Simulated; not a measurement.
# MnO3La, LDA +U: a self-consistent calculation at fixed positions

Program: an electronic-structure code (development build), plane waves with its own PAW datasets. The cell is a known structure type with other elements put in, at an estimated volume. It was generated, and needn't be a real material.

## Input

Lengths are in Å, energies in eV and positions fractional. Keys for the starting density, mixing and convergence are left out.

```yaml
crystal:
  lattice:
    - [4.02765527, 0.0, 0.0]
    - [0.0, 4.02765527, 0.0]
    - [0.0, 0.0, 4.02765527]
  atoms:
    - { symbol: Mn, position: [0.0, 0.0, 0.0], spin: -0.96 }
    - { symbol: O, position: [0.5, 0.0, 0.0] }
    - { symbol: O, position: [0.0, 0.5, 0.0] }
    - { symbol: O, position: [0.0, 0.0, 0.5] }
    - { symbol: La, position: [0.5, 0.5, 0.5] }
kpoints:
  mp_grid: { grid: [5, 5, 5], shift: [0.5, 0.5, 0.5] }
magnetization:
  spin_polarized: true
scf:
  occupations: { method: fermi_dirac }
hamiltonian:
  pseudopotentials: { kind: paw }
  xc: lda
  hubbard:
    projectors: all-electron-ortho-atomic
    sites: [{ species: Mn, l: d, u_eff: 4.84 }]
basis:
  ecutwfc: 420
```

## Result

- Free energy: -11585.8509 eV per cell, -2317.1702 eV per atom (its zero depends on the PAW datasets)
- Valence electrons: 44
- Spin: collinear
- Total spin moment of the cell: about -4.0 μB

Electrons near each atom are the smooth valence density's integral over a sphere (radii in Å: Mn 1.40, O 0.95, La 1.40). The spheres may overlap, only waves up to 11 Å⁻¹ are summed, and the values aren't ionic charges. The spin moments are the program's own, from other spheres that don't overlap.

| Atom | Electrons | Spin moment, μB |
|---|---|---|
| Mn 1 | 14.94 | -3.58 |
| O 2 | 5.62 | 0.05 |
| O 3 | 5.62 | 0.05 |
| O 4 | 5.62 | 0.05 |
| La 5 | 7.99 | -0.02 |

Eigenvalues of the Hubbard occupation matrices (spin up; spin down):

- Mn 1 3d: 0.06 0.06 0.06 0.17 0.17; 0.80 0.80 0.99 0.99 0.99

Long-wave Fourier components of the smooth valence density, as its integral over the cell times exp(-iG·r), in electrons:

| h k l | d, Å | Re | Im |
|---|---|---|---|
| 0 0 1 | 4.028 | 11.1 | 0.00 |
| 0 1 0 | 4.028 | 11.1 | 0.00 |
| 1 0 0 | 4.028 | 11.1 | 0.00 |
| 0 1 1 | 2.848 | 9.20 | 0.00 |
| 0 1 -1 | 2.848 | 9.20 | 0.00 |
| 1 0 1 | 2.848 | 9.20 | 0.00 |
| 1 0 -1 | 2.848 | 9.20 | 0.00 |
| 1 1 0 | 2.848 | 9.20 | 0.00 |
| 1 -1 0 | 2.848 | 9.20 | 0.00 |
| 1 1 1 | 2.325 | -4.59 | 0.00 |
| 1 1 -1 | 2.325 | -4.59 | 0.00 |
| 1 -1 1 | 2.325 | -4.59 | 0.00 |
| 1 -1 -1 | 2.325 | -4.59 | 0.00 |
| 0 0 2 | 2.014 | 18.0 | 0.00 |

This state isn't known to be the ground state.
